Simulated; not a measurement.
# Dy2H6O6, PBE: a self-consistent calculation at fixed positions

Program: an electronic-structure code (development build), plane waves with its own PAW datasets. The cell is strained, with displaced atoms. It was generated, and needn't be a real material.

## Input

Lengths are in Å, energies in eV and positions fractional. Keys for the starting density, mixing and convergence are left out.

```yaml
crystal:
  lattice:
    - [6.532002, 0.015305, 0.003726]
    - [-3.252746, 5.580197, -0.040521]
    - [0.00212, -0.025401, 3.680473]
  atoms:
    - { symbol: Dy, position: [0.338464, 0.670532, 0.24989] }
    - { symbol: Dy, position: [0.668057, 0.331878, 0.751429] }
    - { symbol: H, position: [0.290407, 0.148733, 0.252023] }
    - { symbol: H, position: [0.138383, 0.290558, 0.749474] }
    - { symbol: H, position: [0.849257, 0.137373, 0.248124] }
    - { symbol: H, position: [0.707541, 0.849245, 0.746796] }
    - { symbol: H, position: [0.861489, 0.709321, 0.251858] }
    - { symbol: H, position: [0.149014, 0.858598, 0.747999] }
    - { symbol: O, position: [0.392242, 0.309433, 0.253122] }
    - { symbol: O, position: [0.084042, 0.395359, 0.746115] }
    - { symbol: O, position: [0.686607, 0.084438, 0.253513] }
    - { symbol: O, position: [0.605496, 0.690678, 0.751011] }
    - { symbol: O, position: [0.91317, 0.605955, 0.246813] }
    - { symbol: O, position: [0.311289, 0.917402, 0.745866] }
kpoints:
  mp_grid: { grid: [3, 3, 5], shift: [0.5, 0.0, 0.0] }
magnetization:
  spin_polarized: false
scf:
  occupations: { method: fermi_dirac }
  lower_state_search: "off"
hamiltonian:
  pseudopotentials: { kind: paw }
  xc: pbe
basis:
  ecutwfc: 420
```

## Result

- Free energy: -24712.1998 eV per cell, -1765.1571 eV per atom (its zero depends on the PAW datasets)
- Energy extrapolated to zero smearing: -24711.3916 eV per cell
- Valence electrons: 82
- k-points at the start of the run: 23
- Spin: not polarised

Electrons near each atom are the smooth valence density's integral over a sphere (radii in Å: Dy 1.40, H 0.66, O 0.95). The spheres may overlap, only waves up to 11 Å⁻¹ are summed, and the values aren't ionic charges.

| Atom | Electrons |
|---|---|
| Dy 1 | 17.67 |
| Dy 2 | 17.67 |
| H 3 | 1.23 |
| H 4 | 1.23 |
| H 5 | 1.14 |
| H 6 | 1.26 |
| H 7 | 1.30 |
| H 8 | 1.16 |
| O 9 | 5.87 |
| O 10 | 5.88 |
| O 11 | 5.86 |
| O 12 | 5.89 |
| O 13 | 5.90 |
| O 14 | 5.86 |

Long-wave Fourier components of the smooth valence density, as its integral over the cell times exp(-iG·r), in electrons:

| h k l | d, Å | Re | Im |
|---|---|---|---|
| 1 0 0 | 5.651 | -19.3 | 0.34 |
| 1 -1 0 | 5.628 | -19.0 | 0.12 |
| 0 1 0 | 5.587 | -18.2 | 0.12 |
| 0 0 1 | 3.680 | -0.23 | 0.00 |
| 2 -1 0 | 3.266 | 15.2 | -1.05 |
| 1 1 0 | 3.242 | 14.5 | -0.81 |
| 1 -2 0 | 3.229 | 14.8 | -0.33 |
| 0 1 -1 | 3.093 | -14.4 | 0.30 |
| 1 0 -1 | 3.092 | 13.9 | -0.20 |
| 1 -1 1 | 3.091 | 13.9 | -0.57 |
| 1 0 1 | 3.075 | -13.8 | 0.79 |
| 1 -1 -1 | 3.069 | -13.7 | 0.17 |
| 0 1 1 | 3.054 | 13.9 | -0.04 |
| 2 0 0 | 2.825 | -13.1 | 0.48 |

This state isn't known to be the ground state.
